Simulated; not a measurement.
# Mo6NaSe8Te, r2SCAN: a self-consistent calculation at fixed positions

Program: an electronic-structure code (development build), plane waves with its own PAW datasets. The cell is a crystal's, with a point defect. It was generated, and needn't be a real material.

## Input

Lengths are in Å, energies in eV and positions fractional. Keys for the starting density, mixing and convergence are left out.

```yaml
crystal:
  lattice:
    - [4.976459, 2.868997, 4.032162]
    - [-4.915577, 2.807413, 4.001124]
    - [-0.022892, -5.703466, 4.035786]
  atoms:
    - { symbol: Mo, position: [0.433202, 0.542652, 0.240852] }
    - { symbol: Mo, position: [0.242208, 0.4199, 0.578814] }
    - { symbol: Mo, position: [0.573316, 0.222064, 0.415564] }
    - { symbol: Mo, position: [0.573477, 0.444484, 0.771493] }
    - { symbol: Mo, position: [0.76944, 0.595887, 0.445886] }
    - { symbol: Mo, position: [0.445453, 0.779055, 0.578402] }
    - { symbol: Na, position: [0.996958, 0.012351, 0.004253] }
    - { symbol: Se, position: [0.738993, 0.374998, 0.117114] }
    - { symbol: Se, position: [0.113418, 0.751679, 0.366649] }
    - { symbol: Se, position: [0.375192, 0.117569, 0.763132] }
    - { symbol: Se, position: [0.231673, 0.640781, 0.887554] }
    - { symbol: Se, position: [0.890959, 0.257127, 0.63066] }
    - { symbol: Se, position: [0.618049, 0.892164, 0.235996] }
    - { symbol: Se, position: [0.223523, 0.224655, 0.216699] }
    - { symbol: Se, position: [0.760971, 0.782975, 0.761992] }
    - { symbol: Te, position: [0.465799, 0.867688, 0.933073] }
kpoints:
  mp_grid: { grid: [3, 3, 3], shift: [0.0, 0.5, 0.5] }
magnetization:
  spin_polarized: false
scf:
  occupations: { method: fermi_dirac }
  lower_state_search: "off"
hamiltonian:
  pseudopotentials: { kind: paw }
  xc: r2scan
total_charge: 1
basis:
  ecutwfc: 500
```

## Result

- Free energy: -82125.6916 eV per cell, -5132.8557 eV per atom (its zero depends on the PAW datasets)
- Energy extrapolated to zero smearing: -82125.5997 eV per cell
- Valence electrons: 236
- k-points at the start of the run: 14
- Spin: not polarised

Electrons near each atom are the smooth valence density's integral over a sphere (radii in Å: Mo 1.40, Na 1.40, Se 1.40, Te 1.40). The spheres may overlap, only waves up to 11 Å⁻¹ are summed, and the values aren't ionic charges.

| Atom | Electrons |
|---|---|
| Mo 1 | 12.57 |
| Mo 2 | 12.48 |
| Mo 3 | 12.48 |
| Mo 4 | 12.54 |
| Mo 5 | 12.51 |
| Mo 6 | 12.76 |
| Na 7 | 8.27 |
| Se 8 | 15.11 |
| Se 9 | 15.01 |
| Se 10 | 15.52 |
| Se 11 | 15.27 |
| Se 12 | 15.03 |
| Se 13 | 15.34 |
| Se 14 | 14.99 |
| Se 15 | 15.30 |
| Te 16 | 14.81 |

Long-wave Fourier components of the smooth valence density, as its integral over the cell times exp(-iG·r), in electrons:

| h k l | d, Å | Re | Im |
|---|---|---|---|
| 1 0 0 | 7.018 | -43.0 | -1.66 |
| 0 0 1 | 6.987 | -11.8 | 6.42 |
| 0 1 0 | 6.932 | -14.9 | 9.89 |
| 1 0 -1 | 4.962 | -5.88 | -1.00 |
| 1 -1 0 | 4.946 | -2.36 | 6.46 |
| 1 0 1 | 4.941 | -2.50 | -9.66 |
| 0 1 1 | 4.934 | 10.8 | 7.82 |
| 1 1 0 | 4.918 | -1.19 | -10.6 |
| 0 1 -1 | 4.908 | 21.4 | 2.80 |
| 1 -1 -1 | 4.049 | 7.69 | 8.01 |
| 1 -1 1 | 4.024 | -4.67 | 0.42 |
| 1 1 1 | 4.023 | 14.4 | -14.0 |
| 1 1 -1 | 4.020 | 1.29 | -3.54 |
| 2 0 0 | 3.509 | -18.5 | -2.67 |

This state isn't known to be the ground state.
